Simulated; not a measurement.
# F6AsK, r2SCAN with spin-orbit coupling: a self-consistent calculation at fixed positions

Program: an electronic-structure code (development build), plane waves with its own PAW datasets. The cell is strained, with displaced atoms. It was generated, and needn't be a real material.

## Input

Lengths are in Å, energies in eV and positions fractional. Keys for the starting density, mixing and convergence are left out.

```yaml
crystal:
  lattice:
    - [3.659819, 2.139278, 2.541078]
    - [-3.640517, 2.171766, 2.483066]
    - [0.037787, -3.997364, 2.236024]
  atoms:
    - { symbol: F, position: [0.258779, 0.266392, 0.930751] }
    - { symbol: F, position: [0.927568, 0.27205, 0.283958] }
    - { symbol: F, position: [0.262658, 0.919036, 0.254512] }
    - { symbol: F, position: [0.086009, 0.73265, 0.742854] }
    - { symbol: F, position: [0.721993, 0.745352, 0.071584] }
    - { symbol: F, position: [0.743389, 0.074025, 0.747725] }
    - { symbol: As, position: [0.987811, 0.999448, 0.990058] }
    - { symbol: K, position: [0.498528, 0.47092, 0.506578] }
kpoints:
  mp_grid: { grid: [4, 4, 4], shift: [0.5, 0.0, 0.0] }
magnetization:
  noncollinear: true
  spin_orbit: true
scf:
  occupations: { method: fermi_dirac }
hamiltonian:
  pseudopotentials: { kind: paw_fr }
  xc: r2scan
basis:
  ecutwfc: 500
```

## Result

- Free energy: -11264.8209 eV per cell, -1408.1026 eV per atom (its zero depends on the PAW datasets)
- Energy extrapolated to zero smearing: -11264.8209 eV per cell
- Valence electrons: 66
- k-points at the start of the run: 32
- Spin: spinor wavefunctions, with every site's spin moment under 0.01 μB

Electrons near each atom are the smooth valence density's integral over a sphere (radii in Å: F 0.96, As 1.40, K 1.40). The spheres may overlap, only waves up to 11 Å⁻¹ are summed, and the values aren't ionic charges.

| Atom | Electrons |
|---|---|
| F 1 | 6.74 |
| F 2 | 6.74 |
| F 3 | 6.74 |
| F 4 | 6.77 |
| F 5 | 6.74 |
| F 6 | 6.85 |
| As 7 | 16.62 |
| K 8 | 7.83 |

Long-wave Fourier components of the smooth valence density, as the integral over the cell of the density times exp(-iG·r), in electrons:

| h k l | d, Å | Re | Im |
|---|---|---|---|
| 1 0 0 | 4.873 | 14.2 | 0.23 |
| 0 1 0 | 4.827 | 14.2 | -0.89 |
| 0 0 1 | 4.489 | 14.7 | 0.98 |
| 1 -1 0 | 3.650 | 15.2 | 1.33 |
| 0 1 -1 | 3.583 | 16.6 | 1.53 |
| 1 0 -1 | 3.553 | 15.0 | -0.40 |
| 1 1 0 | 3.245 | 13.0 | 1.32 |
| 1 0 1 | 3.097 | 11.4 | 1.15 |
| 0 1 1 | 3.054 | 13.2 | 2.31 |
| 1 1 -1 | 2.918 | 15.0 | -0.88 |
| 1 -1 1 | 2.857 | 14.7 | 2.60 |
| 1 -1 -1 | 2.808 | 15.2 | 0.94 |
| 2 0 0 | 2.436 | -1.27 | 0.16 |
| 0 2 0 | 2.414 | -1.23 | 2.68 |

This state isn't known to be the ground state.
